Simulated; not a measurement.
# Ni2Th, PBE: a self-consistent calculation at fixed positions

Program: an electronic-structure code (development build), plane waves with its own PAW datasets. The cell is a known structure type with other elements put in, at an estimated volume. It was generated, and needn't be a real material.

## Input

Lengths are in Å, energies in eV and positions fractional. Keys for the starting density, mixing and convergence are left out.

```yaml
crystal:
  lattice:
    - [0.0, 4.004011, 0.0]
    - [4.004011, 0.0, 0.0]
    - [2.002006, 2.002006, -4.868672]
  atoms:
    - { symbol: Ni, position: [0.75, 0.25, 0.5], spin: 1.82, spin_axis: [0.0, 0.0, 1.0] }
    - { symbol: Ni, position: [0.25, 0.75, 0.5], spin: 1.82, spin_axis: [0.98138, 0.0, 0.19206] }
    - { symbol: Th, position: [0.0, 0.0, 0.0] }
kpoints:
  mp_grid: { grid: [5, 5, 4], shift: [0.0, 0.0, 0.0] }
magnetization:
  noncollinear: true
  spin_orbit: false
scf:
  occupations: { method: fermi_dirac }
hamiltonian:
  pseudopotentials: { kind: paw }
  xc: pbe
basis:
  ecutwfc: 420
```

## Result

The moments were held by a constraint that the input above leaves out: spin_locking {"lock_directions": true}.

- Free energy: -24912.1089 eV per cell, -8304.0363 eV per atom (its zero depends on the PAW datasets)
- Energy extrapolated to zero smearing: -24912.0501 eV per cell
- Valence electrons: 48
- k-points at the start of the run: 33
- Spin: spinor wavefunctions, with every site's spin moment under 0.01 μB

Electrons near each atom are the smooth valence density's integral over a sphere (radii in Å: Ni 1.38, Th 1.40). The spheres may overlap, only waves up to 11 Å⁻¹ are summed, and the values aren't ionic charges.

| Atom | Electrons |
|---|---|
| Ni 1 | 17.18 |
| Ni 2 | 17.18 |
| Th 3 | 8.42 |

Long-wave Fourier components of the smooth valence density, as the integral over the cell of the density times exp(-iG·r), in electrons:

| h k l | d, Å | Re | Im |
|---|---|---|---|
| 0 0 1 | 4.869 | -24.8 | 0.00 |
| 0 1 0 | 3.703 | 5.37 | 0.00 |
| 1 0 0 | 3.703 | 5.37 | 0.00 |
| 0 1 1 | 3.703 | 5.37 | 0.00 |
| 1 0 1 | 3.703 | 5.37 | 0.00 |
| 1 -1 0 | 2.831 | -22.9 | 0.00 |
| 1 1 1 | 2.831 | -22.9 | 0.00 |
| 0 1 -1 | 2.521 | 2.51 | 0.00 |
| 1 0 -1 | 2.521 | 2.51 | 0.00 |
| 0 1 2 | 2.521 | 2.51 | 0.00 |
| 1 0 2 | 2.521 | 2.51 | 0.00 |
| 1 -1 1 | 2.447 | 26.5 | 0.00 |
| 1 -1 -1 | 2.447 | 26.5 | 0.00 |
| 1 1 0 | 2.447 | 26.5 | 0.00 |
